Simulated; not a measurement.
# Fe2OsSc6, PBE +U: a self-consistent calculation at fixed positions

Program: an electronic-structure code (development build), plane waves with its own PAW datasets. The cell is a known structure type with other elements put in, then strained and with its atoms displaced. It was generated, and needn't be a real material.

## Input

Lengths are in Å, energies in eV and positions fractional. Keys for the starting density, mixing and convergence are left out.

```yaml
crystal:
  lattice:
    - [7.124125, -0.054994, 0.012111]
    - [-3.609689, 6.127365, -0.090618]
    - [0.006136, -0.049468, 3.651842]
  atoms:
    - { symbol: Fe, position: [0.332002, 0.665056, 0.001593] }
    - { symbol: Fe, position: [0.664226, 0.32787, 0.9943] }
    - { symbol: Os, position: [0.00483, 0.004164, 0.50259] }
    - { symbol: Sc, position: [0.611741, 0.005198, 0.50613] }
    - { symbol: Sc, position: [0.389241, 0.386337, 0.496675] }
    - { symbol: Sc, position: [0.998643, 0.613769, 0.502853] }
    - { symbol: Sc, position: [0.23843, 0.99137, 0.996495] }
    - { symbol: Sc, position: [0.75782, 0.758402, 0.000391] }
    - { symbol: Sc, position: [0.992726, 0.228529, 0.995096] }
kpoints:
  mp_grid: { grid: [3, 3, 5], shift: [0.0, 0.5, 0.0] }
magnetization:
  spin_polarized: true
scf:
  occupations: { method: fermi_dirac, width: 0.0154 }
hamiltonian:
  pseudopotentials: { kind: paw }
  xc: pbe
  hubbard:
    projectors: all-electron-ortho-atomic
    sites:
      - { species: Fe, l: d, u_eff: 3.9 }
      - { species: Os, l: d, u_eff: 1.16 }
basis:
  ecutwfc: 420
```

## Result

- Free energy: -33153.3968 eV per cell, -3683.7108 eV per atom (its zero depends on the PAW datasets)
- Energy extrapolated to zero smearing: -33153.3939 eV per cell
- Valence electrons: 114
- k-points at the start of the run: 23
- Spin: collinear
- Total spin moment of the cell: about 3.7 μB

Electrons near each atom are the smooth valence density's integral over a sphere (radii in Å: Fe 1.40, Os 1.40, Sc 1.40). The spheres may overlap, only waves up to 11 Å⁻¹ are summed, and the values aren't ionic charges. The spin moments are the program's own, from other spheres that don't overlap.

| Atom | Electrons | Spin moment, μB |
|---|---|---|
| Fe 1 | 15.50 | 2.74 |
| Fe 2 | 15.53 | 2.71 |
| Os 3 | 15.52 | -0.01 |
| Sc 4 | 9.68 | -0.27 |
| Sc 5 | 9.68 | -0.24 |
| Sc 6 | 9.67 | -0.26 |
| Sc 7 | 10.07 | -0.08 |
| Sc 8 | 10.04 | -0.07 |
| Sc 9 | 10.13 | -0.07 |

Long-wave Fourier components of the smooth valence density, as its integral over the cell times exp(-iG·r), in electrons:

| h k l | d, Å | Re | Im |
|---|---|---|---|
| 1 -1 0 | 6.193 | 4.50 | -0.47 |
| 1 0 0 | 6.110 | 4.75 | -0.03 |
| 0 1 0 | 6.098 | 5.96 | -0.41 |
| 0 0 1 | 3.651 | 14.5 | 1.16 |
| 2 -1 0 | 3.562 | 19.5 | -3.03 |
| 1 -2 0 | 3.554 | 18.5 | 2.94 |
| 1 1 0 | 3.507 | 20.8 | 3.38 |
| 0 1 -1 | 3.171 | -10.5 | 0.17 |
| 1 -1 1 | 3.168 | -10.4 | 0.14 |
| 1 0 -1 | 3.149 | -9.95 | 0.13 |
| 1 -1 -1 | 3.122 | -11.0 | 0.98 |
| 1 0 1 | 3.119 | -11.0 | 0.63 |
| 2 -2 0 | 3.096 | 0.56 | 1.01 |
| 0 1 1 | 3.095 | -9.24 | 1.06 |

This state isn't known to be the ground state.
